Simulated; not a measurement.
# Cu8La4, r2SCAN: a self-consistent calculation at fixed positions

Program: an electronic-structure code (development build), plane waves with its own PAW datasets. The cell is a slab in vacuum. It was generated, and needn't be a real material.

## Input

Lengths are in Å, energies in eV and positions fractional. Keys for the starting density, mixing and convergence are left out.

```yaml
crystal:
  lattice:
    - [3.910176, 0.0, 0.0]
    - [0.034769, -7.486448, 0.0]
    - [0.0, 0.0, 23.71332525]
  atoms:
    - { symbol: Cu, position: [0.472654, 0.413999, 0.36009312] }
    - { symbol: Cu, position: [0.423099, 0.906666, 0.45388227] }
    - { symbol: Cu, position: [0.391922, 0.404047, 0.5476433] }
    - { symbol: Cu, position: [0.344473, 0.891755, 0.64079411] }
    - { symbol: Cu, position: [0.473928, 0.081053, 0.35844825] }
    - { symbol: Cu, position: [0.445991, 0.573215, 0.45335089] }
    - { symbol: Cu, position: [0.388469, 0.062314, 0.54632343] }
    - { symbol: Cu, position: [0.366205, 0.55446, 0.63990825] }
    - { symbol: La, position: [0.983859, 0.742684, 0.35929434] }
    - { symbol: La, position: [0.92326, 0.242854, 0.45484835] }
    - { symbol: La, position: [0.909926, 0.736141, 0.54668545] }
    - { symbol: La, position: [0.855848, 0.232018, 0.64155175] }
kpoints:
  mp_grid: { grid: [5, 3, 1], shift: [0.5, 0.0, 0.0] }
magnetization:
  spin_polarized: false
scf:
  occupations: { method: methfessel_paxton, width: 0.2913 }
  lower_state_search: "off"
hamiltonian:
  pseudopotentials: { kind: paw }
  xc: r2scan
efield:
  axis: 3
  dipole_correction: true
  amplitude: -0.299
basis:
  ecutwfc: 500
```

## Result

- Free energy: -78106.0340 eV per cell, -6508.8362 eV per atom (its zero depends on the PAW datasets)
- Energy extrapolated to zero smearing: -78106.0266 eV per cell
- Valence electrons: 196
- k-points at the start of the run: 8
- Spin: not polarised

Electrons near each atom are the smooth valence density's integral over a sphere (radii in Å: Cu 1.40, La 1.40). The spheres may overlap, only waves up to 11 Å⁻¹ are summed, and the values aren't ionic charges.

| Atom | Electrons |
|---|---|
| Cu 1 | 18.36 |
| Cu 2 | 18.53 |
| Cu 3 | 18.54 |
| Cu 4 | 18.34 |
| Cu 5 | 18.32 |
| Cu 6 | 18.54 |
| Cu 7 | 18.53 |
| Cu 8 | 18.37 |
| La 9 | 8.14 |
| La 10 | 8.16 |
| La 11 | 8.18 |
| La 12 | 8.14 |

Long-wave Fourier components of the smooth valence density, as its integral over the cell times exp(-iG·r), in electrons:

| h k l | d, Å | Re | Im |
|---|---|---|---|
| 0 0 1 | 23.713 | -155 | 0.31 |
| 0 0 2 | 11.857 | 60.7 | -0.44 |
| 0 0 3 | 7.904 | 22.0 | 0.46 |
| 0 1 0 | 7.486 | -1.82 | 0.21 |
| 0 1 1 | 7.139 | -7.69 | -1.52 |
| 0 1 -1 | 7.139 | 10.1 | 0.57 |
| 0 1 2 | 6.330 | 8.30 | 1.92 |
| 0 1 -2 | 6.330 | -7.52 | 0.05 |
| 0 0 4 | 5.928 | -46.3 | -0.43 |
| 0 1 3 | 5.436 | 3.66 | -0.60 |
| 0 1 -3 | 5.436 | -7.88 | -1.76 |
| 0 0 5 | 4.743 | 15.1 | 0.21 |
| 0 1 4 | 4.648 | -22.4 | -1.82 |
| 0 1 -4 | 4.648 | 28.5 | 3.42 |

This state isn't known to be the ground state.
